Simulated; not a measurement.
# Au2SiGaGd, PBE: a self-consistent calculation at fixed positions

Program: an electronic-structure code (development build), plane waves with its own PAW datasets. The cell is a crystal's, with a point defect. It was generated, and needn't be a real material.

## Input

Lengths are in Å, energies in eV and positions fractional. Keys for the starting density, mixing and convergence are left out.

```yaml
crystal:
  lattice:
    - [-0.001393, 4.301405, -0.014885]
    - [4.278102, -0.001393, -0.013443]
    - [2.154264, 2.167624, -5.120222]
  atoms:
    - { symbol: Au, position: [0.76933, 0.244882, 0.486727], spin: 0.0 }
    - { symbol: Au, position: [0.223761, 0.754727, 0.499848], spin: 0.0 }
    - { symbol: Si, position: [0.367877, 0.386632, 0.246954], spin: 0.0 }
    - { symbol: Ga, position: [0.651618, 0.613695, 0.742881], spin: 0.0 }
    - { symbol: Gd, position: [0.989956, 0.017441, 0.020814], spin: 7.0 }
kpoints:
  mp_grid: { grid: [5, 5, 4], shift: [0.0, 0.5, 0.0] }
magnetization:
  spin_polarized: true
scf:
  occupations: { method: fermi_dirac }
  lower_state_search: "off"
hamiltonian:
  pseudopotentials: { kind: paw }
  xc: pbe
basis:
  ecutwfc: 420
```

## Result

- Free energy: -40052.0458 eV per cell, -8010.4092 eV per atom (its zero depends on the PAW datasets)
- Energy extrapolated to zero smearing: -40052.0111 eV per cell
- Valence electrons: 73
- k-points at the start of the run: 51
- Spin: collinear
- Total spin moment of the cell: about 7.0 μB

Electrons near each atom are the smooth valence density's integral over a sphere (radii in Å: Au 1.40, Si 1.40, Ga 1.40, Gd 1.40). The spheres may overlap, only waves up to 11 Å⁻¹ are summed, and the values aren't ionic charges. The spin moments are the program's own, from other spheres that don't overlap.

| Atom | Electrons | Spin moment, μB |
|---|---|---|
| Au 1 | 18.15 | 0.00 |
| Au 2 | 18.16 | 0.00 |
| Si 3 | 3.65 | -0.02 |
| Ga 4 | 12.54 | 0.00 |
| Gd 5 | 15.66 | 6.93 |

Long-wave Fourier components of the smooth valence density, as its integral over the cell times exp(-iG·r), in electrons:

| h k l | d, Å | Re | Im |
|---|---|---|---|
| 0 0 1 | 5.106 | -17.9 | 5.42 |
| 1 0 1 | 3.974 | 0.14 | -6.15 |
| 0 1 1 | 3.955 | 2.53 | -9.81 |
| 1 0 0 | 3.954 | 9.39 | 7.90 |
| 0 1 0 | 3.937 | 4.16 | 4.12 |
| 1 -1 0 | 3.034 | -3.04 | -0.71 |
| 1 1 1 | 3.032 | -3.04 | -3.88 |
| 1 0 2 | 2.678 | 16.4 | -7.61 |
| 0 1 2 | 2.672 | 18.4 | -7.66 |
| 1 0 -1 | 2.660 | 12.9 | 5.97 |
| 0 1 -1 | 2.655 | 15.7 | 5.79 |
| 1 1 2 | 2.618 | 29.0 | 7.16 |
| 1 -1 1 | 2.609 | 30.9 | 9.21 |
| 1 -1 -1 | 2.608 | 26.1 | -5.10 |

This state isn't known to be the ground state.
